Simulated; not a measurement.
# GeBaGaH, r2SCAN: a self-consistent calculation at fixed positions

Program: an electronic-structure code (development build), plane waves with its own PAW datasets. The cell is strained, with displaced atoms. It was generated, and needn't be a real material.

## Input

Lengths are in Å, energies in eV and positions fractional. Keys for the starting density, mixing and convergence are left out.

```yaml
crystal:
  lattice:
    - [2.132173, 3.628575, -0.038179]
    - [-2.270019, 3.70816, 0.035197]
    - [-0.087852, -0.002062, 5.320021]
  atoms:
    - { symbol: Ge, position: [0.378404, 0.318218, 0.447164] }
    - { symbol: Ba, position: [0.998075, 0.992385, 0.981616] }
    - { symbol: Ga, position: [0.677418, 0.645444, 0.576293] }
    - { symbol: H, position: [0.640522, 0.651417, 0.868372] }
kpoints:
  mp_grid: { grid: [5, 5, 4], shift: [0.5, 0.5, 0.0] }
magnetization:
  spin_polarized: false
scf:
  occupations: { method: fermi_dirac }
  lower_state_search: "off"
hamiltonian:
  pseudopotentials: { kind: paw }
  xc: r2scan
basis:
  ecutwfc: 500
```

## Result

- Free energy: -14075.6889 eV per cell, -3518.9222 eV per atom (its zero depends on the PAW datasets)
- Energy extrapolated to zero smearing: -14075.6887 eV per cell
- Valence electrons: 38
- k-points at the start of the run: 51
- Spin: not polarised

Electrons near each atom are the smooth valence density's integral over a sphere (radii in Å: Ge 1.40, Ba 1.40, Ga 1.40, H 0.66). The spheres may overlap, only waves up to 11 Å⁻¹ are summed, and the values aren't ionic charges.

| Atom | Electrons |
|---|---|
| Ge 1 | 12.98 |
| Ba 2 | 7.37 |
| Ga 3 | 12.29 |
| H 4 | 0.74 |

Long-wave Fourier components of the smooth valence density, as its integral over the cell times exp(-iG·r), in electrons:

| h k l | d, Å | Re | Im |
|---|---|---|---|
| 0 0 1 | 5.318 | -14.4 | 2.67 |
| 0 1 0 | 3.835 | -6.43 | -1.07 |
| 1 0 0 | 3.712 | -8.10 | 2.20 |
| 1 1 0 | 3.667 | -3.60 | 0.74 |
| 0 1 1 | 3.153 | 5.48 | 1.48 |
| 1 0 -1 | 3.086 | 20.1 | -1.00 |
| 0 1 -1 | 3.070 | 18.8 | 3.72 |
| 1 1 -1 | 3.021 | 2.60 | -1.17 |
| 1 1 1 | 3.016 | 17.2 | -2.25 |
| 1 0 1 | 3.003 | 6.81 | 0.03 |
| 0 0 2 | 2.659 | 14.3 | -0.16 |
| 0 1 2 | 2.214 | 5.09 | -0.36 |
| 1 -1 0 | 2.199 | 16.6 | -4.39 |
| 1 0 -2 | 2.192 | -13.1 | 0.43 |

This state isn't known to be the ground state.
